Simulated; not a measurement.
# WOCl4Ru2TbSi2, PBE: a self-consistent calculation at fixed positions

Program: an electronic-structure code (development build), plane waves with its own PAW datasets. The cell is a stack of two films. It was generated, and needn't be a real material.

## Input

Lengths are in Å, energies in eV and positions fractional. Keys for the starting density, mixing and convergence are left out.

```yaml
crystal:
  lattice:
    - [3.954483, -0.308873, -0.254774]
    - [-2.40219, 5.851505, 0.135632]
    - [-0.638923, 0.015028, 10.368354]
  atoms:
    - { symbol: W, position: [0.650119, 0.68651, 0.553757] }
    - { symbol: O, position: [0.115161, 0.698105, 0.556537] }
    - { symbol: Cl, position: [0.735788, 0.026238, 0.439826] }
    - { symbol: Cl, position: [0.482776, 0.502052, 0.354981] }
    - { symbol: Cl, position: [0.896115, 0.365516, 0.062313] }
    - { symbol: Cl, position: [0.176034, 0.887573, 0.143734] }
    - { symbol: Ru, position: [0.680851, 0.891326, 0.951602] }
    - { symbol: Ru, position: [0.092883, 0.725739, 0.772018] }
    - { symbol: Tb, position: [0.798341, 0.150746, 0.685662] }
    - { symbol: Si, position: [0.487378, 0.518032, 0.820601] }
    - { symbol: Si, position: [0.278562, 0.100056, 0.908482] }
kpoints:
  mp_grid: { grid: [5, 3, 2], shift: [0.5, 0.0, 0.0] }
magnetization:
  spin_polarized: false
scf:
  occupations: { method: fermi_dirac }
  lower_state_search: "off"
hamiltonian:
  pseudopotentials: { kind: paw }
  xc: pbe
basis:
  ecutwfc: 420
```

## Result

- Free energy: -38240.7187 eV per cell, -3476.4290 eV per atom (its zero depends on the PAW datasets)
- Energy extrapolated to zero smearing: -38240.2396 eV per cell
- Valence electrons: 107
- k-points at the start of the run: 16
- Spin: not polarised

Electrons near each atom are the smooth valence density's integral over a sphere (radii in Å: W 1.40, O 0.95, Cl 1.28, Ru 1.40, Tb 1.40, Si 1.40). The spheres may overlap, only waves up to 11 Å⁻¹ are summed, and the values aren't ionic charges.

| Atom | Electrons |
|---|---|
| W 1 | 12.83 |
| O 2 | 5.75 |
| Cl 3 | 6.30 |
| Cl 4 | 6.23 |
| Cl 5 | 6.08 |
| Cl 6 | 6.11 |
| Ru 7 | 15.16 |
| Ru 8 | 15.35 |
| Tb 9 | 16.91 |
| Si 10 | 3.62 |
| Si 11 | 3.60 |

Long-wave Fourier components of the smooth valence density, as its integral over the cell times exp(-iG·r), in electrons:

| h k l | d, Å | Re | Im |
|---|---|---|---|
| 0 0 1 | 10.306 | -3.62 | 32.3 |
| 0 1 0 | 5.646 | 11.7 | 22.1 |
| 0 0 2 | 5.153 | 4.30 | -6.01 |
| 0 1 -1 | 4.977 | 17.1 | -8.08 |
| 0 1 1 | 4.928 | 2.04 | 5.33 |
| 1 -1 0 | 3.870 | -8.11 | 13.4 |
| 0 1 -2 | 3.829 | 8.01 | 8.85 |
| 0 1 2 | 3.784 | -2.65 | 7.91 |
| 1 -1 -1 | 3.776 | 0.73 | 9.40 |
| 1 0 0 | 3.523 | 6.17 | 21.1 |
| 1 -1 1 | 3.487 | -9.36 | -12.5 |
| 1 0 -1 | 3.460 | 12.5 | -14.5 |
| 0 0 3 | 3.435 | 5.42 | -4.63 |
| 1 -1 -2 | 3.291 | 14.4 | 1.07 |

This state isn't known to be the ground state.
